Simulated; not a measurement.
# Eu2Au2In8, PBE: a self-consistent calculation at fixed positions

Program: an electronic-structure code (development build), plane waves with its own PAW datasets. The cell is strained, with displaced atoms. It was generated, and needn't be a real material.

## Input

Lengths are in Å, energies in eV and positions fractional. Keys for the starting density, mixing and convergence are left out.

```yaml
crystal:
  lattice:
    - [4.707248, 0.004252, -0.046148]
    - [2.34576, -8.795697, -0.07403]
    - [0.075573, -0.045118, -7.592255]
  atoms:
    - { symbol: Eu, position: [0.349964, 0.269781, 0.74765] }
    - { symbol: Eu, position: [0.606454, 0.746778, 0.251342] }
    - { symbol: Au, position: [0.712, 0.571575, 0.744996] }
    - { symbol: Au, position: [0.279761, 0.458092, 0.264729] }
    - { symbol: In, position: [0.159945, 0.658956, 0.947109] }
    - { symbol: In, position: [0.816268, 0.359863, 0.440436] }
    - { symbol: In, position: [0.803593, 0.36472, 0.041953] }
    - { symbol: In, position: [0.162506, 0.629049, 0.541329] }
    - { symbol: In, position: [0.559871, 0.866076, 0.736273] }
    - { symbol: In, position: [0.453654, 0.135532, 0.251579] }
    - { symbol: In, position: [0.0201, 0.001614, 0.979928] }
    - { symbol: In, position: [0.996691, 0.001105, 0.49644] }
kpoints:
  mp_grid: { grid: [4, 2, 3], shift: [0.0, 0.0, 0.5] }
magnetization:
  spin_polarized: false
scf:
  occupations: { method: fermi_dirac }
  lower_state_search: "off"
hamiltonian:
  pseudopotentials: { kind: paw }
  xc: pbe
basis:
  ecutwfc: 420
```

## Result

- Free energy: -88605.1006 eV per cell, -7383.7584 eV per atom (its zero depends on the PAW datasets)
- Energy extrapolated to zero smearing: -88604.1499 eV per cell
- Valence electrons: 176
- k-points at the start of the run: 14
- Spin: not polarised

Electrons near each atom are the smooth valence density's integral over a sphere (radii in Å: Eu 1.40, Au 1.40, In 1.40). The spheres may overlap, only waves up to 11 Å⁻¹ are summed, and the values aren't ionic charges.

| Atom | Electrons |
|---|---|
| Eu 1 | 14.68 |
| Eu 2 | 14.69 |
| Au 3 | 17.93 |
| Au 4 | 17.93 |
| In 5 | 11.46 |
| In 6 | 11.49 |
| In 7 | 11.45 |
| In 8 | 11.56 |
| In 9 | 11.48 |
| In 10 | 11.39 |
| In 11 | 11.37 |
| In 12 | 11.37 |

Long-wave Fourier components of the smooth valence density, as its integral over the cell times exp(-iG·r), in electrons:

| h k l | d, Å | Re | Im |
|---|---|---|---|
| 0 1 0 | 8.797 | -26.0 | 3.47 |
| 0 0 1 | 7.591 | -3.58 | 0.73 |
| 0 1 1 | 5.781 | -7.66 | 1.85 |
| 0 1 -1 | 5.714 | 12.4 | -0.75 |
| 1 0 0 | 4.549 | -4.94 | -1.22 |
| 1 1 0 | 4.545 | -2.69 | -0.49 |
| 0 2 0 | 4.399 | 7.30 | -1.31 |
| 1 1 1 | 3.938 | 12.6 | -6.42 |
| 1 0 1 | 3.930 | -6.24 | 3.63 |
| 1 0 -1 | 3.875 | 7.63 | -3.36 |
| 1 1 -1 | 3.862 | -6.82 | 0.90 |
| 0 2 1 | 3.825 | 3.52 | -2.06 |
| 0 0 2 | 3.795 | -21.3 | 5.52 |
| 0 2 -1 | 3.787 | -10.9 | 2.51 |

This state isn't known to be the ground state.
